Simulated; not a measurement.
# H4Cs2Ni2, a composed functional: a self-consistent calculation at fixed positions

Program: an electronic-structure code (development build), plane waves with its own PAW datasets. The cell is a known structure type with other elements put in, at an estimated volume. It was generated, and needn't be a real material.

## Input

Lengths are in Å, energies in eV and positions fractional. Keys for the starting density, mixing and convergence are left out.

```yaml
crystal:
  lattice:
    - [4.827319, 0.0, 0.0]
    - [0.0, 4.109432, 0.0]
    - [-0.661962, 0.0, 6.516923]
  atoms:
    - { symbol: H, position: [0.29, 0.04, 0.88] }
    - { symbol: H, position: [0.71, 0.54, 0.12] }
    - { symbol: H, position: [0.71, 0.96, 0.12] }
    - { symbol: H, position: [0.29, 0.46, 0.88] }
    - { symbol: Cs, position: [0.228, 0.25, 0.295] }
    - { symbol: Cs, position: [0.772, 0.75, 0.705] }
    - { symbol: Ni, position: [0.289, 0.25, 0.778] }
    - { symbol: Ni, position: [0.711, 0.75, 0.222] }
kpoints:
  mp_grid: { grid: [4, 5, 3], shift: [0.0, 0.5, 0.5] }
magnetization:
  spin_polarized: false
scf:
  occupations: { method: fermi_dirac }
  lower_state_search: "off"
hamiltonian:
  pseudopotentials: { kind: paw }
  xc: { exchange: r2scan, correlation: pbesol }
basis:
  ecutwfc: 500
```

## Result

- Free energy: -23143.7210 eV per cell, -2892.9651 eV per atom (its zero depends on the PAW datasets)
- Energy extrapolated to zero smearing: -23143.6757 eV per cell
- Valence electrons: 58
- k-points at the start of the run: 21
- Spin: not polarised

Electrons near each atom are the smooth valence density's integral over a sphere (radii in Å: H 0.66, Cs 1.40, Ni 1.38). The spheres may overlap, only waves up to 11 Å⁻¹ are summed, and the values aren't ionic charges.

| Atom | Electrons |
|---|---|
| H 1 | 1.27 |
| H 2 | 1.27 |
| H 3 | 1.27 |
| H 4 | 1.27 |
| Cs 5 | 6.75 |
| Cs 6 | 6.75 |
| Ni 7 | 18.58 |
| Ni 8 | 18.58 |

Long-wave Fourier components of the smooth valence density, as its integral over the cell times exp(-iG·r), in electrons:

| h k l | d, Å | Re | Im |
|---|---|---|---|
| 0 0 1 | 6.517 | 5.04 | 0.00 |
| 1 0 0 | 4.803 | -7.11 | 0.00 |
| 1 0 -1 | 4.067 | -25.0 | 0.00 |
| 1 0 1 | 3.692 | 20.4 | 0.00 |
| 0 1 1 | 3.476 | 21.7 | 0.00 |
| 0 1 -1 | 3.476 | -21.7 | 0.00 |
| 0 0 2 | 3.259 | -32.3 | 0.00 |
| 1 1 0 | 3.122 | -34.0 | 0.00 |
| 1 -1 0 | 3.122 | 34.0 | 0.00 |
| 1 1 -1 | 2.891 | 3.60 | 0.00 |
| 1 -1 -1 | 2.891 | -3.60 | 0.00 |
| 1 0 -2 | 2.833 | -9.33 | 0.00 |
| 1 1 1 | 2.746 | -10.6 | 0.00 |
| 1 -1 1 | 2.746 | 10.6 | 0.00 |

This state isn't known to be the ground state.
